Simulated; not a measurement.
# Si2Ca2Tl2, HSE06: a self-consistent calculation at fixed positions

Program: an electronic-structure code (development build), plane waves with its own PAW datasets. The cell is a known structure type with other elements put in, at an estimated volume. It was generated, and needn't be a real material.

## Input

Lengths are in Å, energies in eV and positions fractional. Keys for the starting density, mixing and convergence are left out.

```yaml
crystal:
  lattice:
    - [4.47797, 0.0, 0.0]
    - [0.0, 4.47797, 0.0]
    - [0.0, 0.0, 7.671927]
  atoms:
    - { symbol: Si, position: [0.0, 0.5, 0.706] }
    - { symbol: Si, position: [0.5, 0.0, 0.294] }
    - { symbol: Ca, position: [0.0, 0.5, 0.169] }
    - { symbol: Ca, position: [0.5, 0.0, 0.831] }
    - { symbol: Tl, position: [0.0, 0.0, 0.0] }
    - { symbol: Tl, position: [0.5, 0.5, 0.0] }
kpoints:
  mp_grid: { grid: [2, 2, 1], shift: [0, 0, 0] }
magnetization:
  spin_polarized: false
scf:
  occupations: { method: fermi_dirac, width: 0.0409 }
hamiltonian:
  pseudopotentials: { kind: paw }
  xc: hse06
basis:
  ecutwfc: 420
```

## Result

The hybrid ran on the mesh above. Its free energy and density were then corrected to a 4×4×3 mesh, by adding the change that a PBE run showed between the two meshes.

- Free energy: -27795.9521 eV per cell, -4632.6587 eV per atom (its zero depends on the PAW datasets)
- Valence electrons: 54
- k-points at the start of the run: 3
- Spin: not polarised

Electrons near each atom are the smooth valence density's integral over a sphere (radii in Å: Si 1.40, Ca 1.40, Tl 1.40). The spheres may overlap, only waves up to 11 Å⁻¹ are summed, and the values aren't ionic charges.

| Atom | Electrons |
|---|---|
| Si 1 | 2.82 |
| Si 2 | 2.82 |
| Ca 3 | 8.90 |
| Ca 4 | 8.90 |
| Tl 5 | 11.73 |
| Tl 6 | 11.73 |

Long-wave Fourier components of the smooth valence density, as its integral over the cell times exp(-iG·r), in electrons:

| h k l | d, Å | Re | Im |
|---|---|---|---|
| 0 0 1 | 7.672 | 30.2 | 0.00 |
| 0 1 1 | 3.867 | 0.00 | 8.20 |
| 0 1 -1 | 3.867 | 0.00 | -8.20 |
| 1 0 1 | 3.867 | 0.00 | -8.20 |
| 1 0 -1 | 3.867 | 0.00 | 8.20 |
| 0 0 2 | 3.836 | 7.06 | 0.00 |
| 1 1 0 | 3.166 | 0.86 | 0.00 |
| 1 -1 0 | 3.166 | 0.86 | 0.00 |
| 1 1 1 | 2.927 | 8.41 | 0.00 |
| 1 1 -1 | 2.927 | 8.41 | 0.00 |
| 1 -1 1 | 2.927 | 8.41 | 0.00 |
| 1 -1 -1 | 2.927 | 8.41 | 0.00 |
| 0 1 2 | 2.913 | 0.00 | 10.4 |
| 0 1 -2 | 2.913 | 0.00 | -10.4 |

This state isn't known to be the ground state.
